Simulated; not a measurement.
# S4Pd3Cs2, HSE06: a self-consistent calculation at fixed positions

Program: an electronic-structure code (development build), plane waves with its own PAW datasets. The cell is a crystal's, with a point defect. It was generated, and needn't be a real material.

## Input

Lengths are in Å, energies in eV and positions fractional. Keys for the starting density, mixing and convergence are left out.

```yaml
crystal:
  lattice:
    - [3.149252, -0.003253, 5.332549]
    - [3.157582, -6.985721, 0.000116]
    - [3.146311, -0.00552, -5.329328]
  atoms:
    - { symbol: S, position: [0.530428, 0.21893, 0.189011] }
    - { symbol: Pd, position: [0.212234, 0.222073, 0.564834] }
    - { symbol: S, position: [0.38996, 0.803234, 0.774721] }
    - { symbol: S, position: [0.752802, 0.800387, 0.410169] }
    - { symbol: Cs, position: [0.150743, 0.672283, 0.103947] }
    - { symbol: Cs, position: [0.843469, 0.264286, 0.863955] }
    - { symbol: Pd, position: [0.510283, 0.990193, 0.522287] }
    - { symbol: Pd, position: [0.028815, 0.98277, 0.520204] }
    - { symbol: S, position: [0.484402, 0.985481, 0.98889] }
kpoints:
  mp_grid: { grid: [2, 2, 2], shift: [0, 0, 0] }
magnetization:
  spin_polarized: false
scf:
  occupations: { method: fermi_dirac }
hamiltonian:
  pseudopotentials: { kind: paw }
  xc: hse06
basis:
  ecutwfc: 420
```

## Result

The hybrid ran on the mesh above. Its free energy and density were then corrected to a 4×3×4 mesh, by adding the change that a PBE run showed between the two meshes.

- Free energy: -35888.6441 eV per cell, -3987.6271 eV per atom (its zero depends on the PAW datasets)
- Valence electrons: 96
- k-points at the start of the run: 8
- Spin: not polarised

Electrons near each atom are the smooth valence density's integral over a sphere (radii in Å: S 1.32, Pd 1.40, Cs 1.40). The spheres may overlap, only waves up to 11 Å⁻¹ are summed, and the values aren't ionic charges.

| Atom | Electrons |
|---|---|
| S 1 | 5.33 |
| Pd 2 | 17.56 |
| S 3 | 6.13 |
| S 4 | 5.51 |
| Cs 5 | 6.71 |
| Cs 6 | 6.70 |
| Pd 7 | 17.51 |
| Pd 8 | 17.97 |
| S 9 | 5.67 |

Long-wave Fourier components of the smooth valence density, as the integral over the cell of the density times exp(-iG·r), in electrons:

| h k l | d, Å | Re | Im |
|---|---|---|---|
| 0 1 0 | 6.981 | 41.3 | -9.19 |
| 1 0 -1 | 5.331 | -10.7 | 8.52 |
| 1 1 0 | 5.059 | -14.0 | -4.68 |
| 0 1 1 | 5.056 | -24.4 | 13.9 |
| 1 0 0 | 5.051 | -2.34 | -14.5 |
| 0 0 1 | 5.048 | -32.9 | 9.07 |
| 1 -1 -1 | 4.238 | -20.4 | -0.33 |
| 1 1 -1 | 4.236 | 0.47 | 7.70 |
| 1 2 0 | 3.536 | -12.6 | 4.77 |
| 0 2 1 | 3.535 | -17.9 | -4.49 |
| 1 -1 0 | 3.528 | 1.23 | -0.59 |
| 0 1 -1 | 3.526 | -32.2 | 1.13 |
| 0 2 0 | 3.491 | 2.02 | 0.48 |
| 1 1 1 | 3.148 | 23.9 | 4.41 |

This state isn't known to be the ground state.
